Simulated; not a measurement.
# Hf2P2O8, r2SCAN: a self-consistent calculation at fixed positions

Program: an electronic-structure code (development build), plane waves with its own PAW datasets. The cell is a known structure type with other elements put in, then strained and with its atoms displaced. It was generated, and needn't be a real material.

## Input

Lengths are in Å, energies in eV and positions fractional. Keys for the starting density, mixing and convergence are left out.

```yaml
crystal:
  lattice:
    - [-3.356046, 3.232724, 3.002141]
    - [3.302132, -3.149091, 2.845095]
    - [3.59779, 3.390835, -2.906652]
  atoms:
    - { symbol: Hf, position: [0.877722, 0.14249, 0.74923] }
    - { symbol: Hf, position: [0.114261, 0.88262, 0.241447] }
    - { symbol: P, position: [0.629411, 0.38847, 0.252872] }
    - { symbol: P, position: [0.369657, 0.626907, 0.7564] }
    - { symbol: O, position: [0.316534, 0.225106, 0.086664] }
    - { symbol: O, position: [0.215468, 0.627939, 0.918941] }
    - { symbol: O, position: [0.64956, 0.213054, 0.41486] }
    - { symbol: O, position: [0.231432, 0.291658, 0.573032] }
    - { symbol: O, position: [0.697573, 0.768899, 0.91406] }
    - { symbol: O, position: [0.779444, 0.681876, 0.435267] }
    - { symbol: O, position: [0.359989, 0.775497, 0.568504] }
    - { symbol: O, position: [0.789176, 0.358197, 0.064968] }
kpoints:
  mp_grid: { grid: [4, 4, 4], shift: [0.5, 0.5, 0.0] }
magnetization:
  spin_polarized: false
scf:
  occupations: { method: fermi_dirac, width: 0.011 }
  lower_state_search: "off"
hamiltonian:
  pseudopotentials: { kind: paw }
  xc: r2scan
basis:
  ecutwfc: 500
```

## Result

- Free energy: -37540.9024 eV per cell, -3128.4085 eV per atom (its zero depends on the PAW datasets)
- Energy extrapolated to zero smearing: -37540.9013 eV per cell
- Valence electrons: 110
- k-points at the start of the run: 32
- Spin: not polarised

Electrons near each atom are the smooth valence density's integral over a sphere (radii in Å: Hf 1.40, P 1.39, O 0.95). The spheres may overlap, only waves up to 11 Å⁻¹ are summed, and the values aren't ionic charges.

| Atom | Electrons |
|---|---|
| Hf 1 | 23.91 |
| Hf 2 | 23.89 |
| P 3 | 11.65 |
| P 4 | 10.97 |
| O 5 | 6.13 |
| O 6 | 6.07 |
| O 7 | 6.06 |
| O 8 | 5.96 |
| O 9 | 6.05 |
| O 10 | 6.14 |
| O 11 | 6.03 |
| O 12 | 5.90 |

Long-wave Fourier components of the smooth valence density, as its integral over the cell times exp(-iG·r), in electrons:

| h k l | d, Å | Re | Im |
|---|---|---|---|
| 0 0 1 | 4.949 | 0.65 | 0.23 |
| 1 -1 0 | 4.606 | 0.21 | -0.49 |
| 1 0 -1 | 4.500 | 20.5 | -0.22 |
| 1 0 0 | 4.444 | 20.7 | 1.09 |
| 0 1 0 | 4.413 | 17.4 | -2.64 |
| 0 1 -1 | 4.315 | -19.8 | 3.14 |
| 1 -1 -1 | 3.443 | 49.2 | 2.51 |
| 1 -1 1 | 3.304 | -48.5 | -3.90 |
| 1 1 -1 | 2.922 | -1.86 | 1.24 |
| 1 0 -2 | 2.776 | -11.3 | 1.12 |
| 0 1 1 | 2.767 | 12.2 | -2.00 |
| 1 0 1 | 2.736 | -10.9 | -0.70 |
| 0 1 -2 | 2.695 | -13.4 | 4.31 |
| 2 -1 -1 | 2.679 | 11.9 | 3.46 |

This state isn't known to be the ground state.
